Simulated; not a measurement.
# Sn4Bi4Zn2, PBE: a self-consistent calculation at fixed positions

Program: an electronic-structure code (development build), plane waves with its own PAW datasets. The cell is a known structure type with other elements put in, at an estimated volume. It was generated, and needn't be a real material.

## Input

Lengths are in Å, energies in eV and positions fractional. Keys for the starting density, mixing and convergence are left out.

```yaml
crystal:
  lattice:
    - [0.0, 0.0, 6.778433]
    - [6.848713, -3.480533, 3.389217]
    - [6.848713, 3.480533, -3.389217]
  atoms:
    - { symbol: Sn, position: [0.29327, 0.07086, 0.6574] }
    - { symbol: Sn, position: [0.70673, 0.92914, 0.3426] }
    - { symbol: Sn, position: [0.20673, 0.6574, 0.07086] }
    - { symbol: Sn, position: [0.79327, 0.3426, 0.92914] }
    - { symbol: Bi, position: [0.28871, 0.82502, 0.40244] }
    - { symbol: Bi, position: [0.71129, 0.17498, 0.59756] }
    - { symbol: Bi, position: [0.21129, 0.40244, 0.82502] }
    - { symbol: Bi, position: [0.78871, 0.59756, 0.17498] }
    - { symbol: Zn, position: [0.25, 0.5, 0.5] }
    - { symbol: Zn, position: [0.75, 0.5, 0.5] }
kpoints:
  mp_grid: { grid: [4, 3, 3], shift: [0.5, 0.5, 0.5] }
magnetization:
  spin_polarized: false
scf:
  occupations: { method: fermi_dirac }
  lower_state_search: "off"
hamiltonian:
  pseudopotentials: { kind: paw }
  xc: pbe
basis:
  ecutwfc: 420
```

## Result

- Free energy: -80319.2060 eV per cell, -8031.9206 eV per atom (its zero depends on the PAW datasets)
- Energy extrapolated to zero smearing: -80319.1392 eV per cell
- Valence electrons: 140
- k-points at the start of the run: 12
- Spin: not polarised

Electrons near each atom are the smooth valence density's integral over a sphere (radii in Å: Sn 1.40, Bi 1.40, Zn 1.40). The spheres may overlap, only waves up to 11 Å⁻¹ are summed, and the values aren't ionic charges.

| Atom | Electrons |
|---|---|
| Sn 1 | 12.01 |
| Sn 2 | 12.01 |
| Sn 3 | 12.01 |
| Sn 4 | 12.01 |
| Bi 5 | 12.85 |
| Bi 6 | 12.85 |
| Bi 7 | 12.85 |
| Bi 8 | 12.85 |
| Zn 9 | 11.29 |
| Zn 10 | 11.29 |

Long-wave Fourier components of the smooth valence density, as its integral over the cell times exp(-iG·r), in electrons:

| h k l | d, Å | Re | Im |
|---|---|---|---|
| 0 1 1 | 6.849 | 22.7 | 0.00 |
| 0 1 0 | 6.206 | -22.4 | 0.00 |
| 0 0 1 | 6.206 | -22.4 | 0.00 |
| 1 2 0 | 3.962 | 1.10 | 0.00 |
| 1 0 -2 | 3.962 | -1.10 | 0.00 |
| 1 1 1 | 3.962 | -1.13 | 0.00 |
| 1 -1 -1 | 3.962 | 1.13 | 0.00 |
| 0 2 1 | 3.818 | -22.3 | 0.00 |
| 0 1 2 | 3.818 | -22.3 | 0.00 |
| 0 1 -1 | 3.481 | -45.1 | 0.00 |
| 0 2 2 | 3.424 | -51.0 | 0.00 |
| 2 1 -1 | 3.389 | 53.3 | 0.00 |
| 0 2 0 | 3.103 | 16.9 | 0.00 |
| 0 0 2 | 3.103 | 16.9 | 0.00 |

This state isn't known to be the ground state.
